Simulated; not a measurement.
# Pt3Ho3Te3, PBE: a self-consistent calculation at fixed positions

Program: an electronic-structure code (development build), plane waves with its own PAW datasets. The cell is a known structure type with other elements put in, then strained and with its atoms displaced. It was generated, and needn't be a real material.

## Input

Lengths are in Å, energies in eV and positions fractional. Keys for the starting density, mixing and convergence are left out.

```yaml
crystal:
  lattice:
    - [7.716886, 0.018906, 0.015113]
    - [-3.84207, 6.616521, -0.110528]
    - [0.00808, -0.06357, 4.092032]
  atoms:
    - { symbol: Pt, position: [0.338227, 0.686302, 0.054689] }
    - { symbol: Pt, position: [0.688743, 0.341322, 0.975871] }
    - { symbol: Ho, position: [0.615228, 0.000445, 0.467499], spin: 4.0 }
    - { symbol: Ho, position: [0.391745, 0.410477, 0.45759], spin: -4.0 }
    - { symbol: Ho, position: [0.978363, 0.592213, 0.501788], spin: 4.0 }
    - { symbol: Pt, position: [0.961605, 0.006584, 0.492973] }
    - { symbol: Te, position: [0.198394, 0.927541, 0.064816] }
    - { symbol: Te, position: [0.706533, 0.70575, 0.905163] }
    - { symbol: Te, position: [0.00281, 0.29396, 0.977384] }
kpoints:
  mp_grid: { grid: [3, 3, 5], shift: [0.0, 0.0, 0.0] }
magnetization:
  spin_polarized: true
scf:
  occupations: { method: gaussian, width: 0.0204 }
hamiltonian:
  pseudopotentials: { kind: paw }
  xc: pbe
basis:
  ecutwfc: 420
```

## Result

- Free energy: -92474.0478 eV per cell, -10274.8942 eV per atom (its zero depends on the PAW datasets)
- Energy extrapolated to zero smearing: -92474.0455 eV per cell
- Valence electrons: 165
- k-points at the start of the run: 23
- Spin: collinear
- Total spin moment of the cell: about 3.7 μB

Electrons near each atom are the smooth valence density's integral over a sphere (radii in Å: Pt 1.40, Ho 1.40, Te 1.40). The spheres may overlap, only waves up to 11 Å⁻¹ are summed, and the values aren't ionic charges. The spin moments are the program's own, from other spheres that don't overlap.

| Atom | Electrons | Spin moment, μB |
|---|---|---|
| Pt 1 | 17.11 | 0.00 |
| Pt 2 | 17.04 | 0.00 |
| Ho 3 | 18.95 | 3.55 |
| Ho 4 | 18.88 | -3.47 |
| Ho 5 | 18.97 | 3.52 |
| Pt 6 | 17.06 | 0.01 |
| Te 7 | 14.24 | 0.00 |
| Te 8 | 14.24 | 0.00 |
| Te 9 | 14.23 | 0.00 |

Long-wave Fourier components of the smooth valence density, as its integral over the cell times exp(-iG·r), in electrons:

| h k l | d, Å | Re | Im |
|---|---|---|---|
| 1 0 0 | 6.683 | 5.84 | 8.25 |
| 1 -1 0 | 6.653 | -4.14 | 6.30 |
| 0 1 0 | 6.623 | -6.78 | 7.08 |
| 0 0 1 | 4.090 | -2.78 | -6.92 |
| 2 -1 0 | 3.858 | 1.39 | -14.4 |
| 1 1 0 | 3.841 | 13.2 | 5.25 |
| 1 -2 0 | 3.824 | -2.14 | 12.5 |
| 0 1 -1 | 3.530 | -10.8 | 8.77 |
| 1 -1 1 | 3.515 | -10.8 | 0.07 |
| 1 0 -1 | 3.508 | 11.2 | -10.2 |
| 1 0 1 | 3.470 | -19.4 | -0.14 |
| 1 -1 -1 | 3.455 | -14.8 | -10.3 |
| 0 1 1 | 3.433 | -8.99 | -2.47 |
| 2 0 0 | 3.341 | 8.75 | -0.24 |

This state isn't known to be the ground state. An open f shell has many self-consistent states, and a run often ends in a higher one.
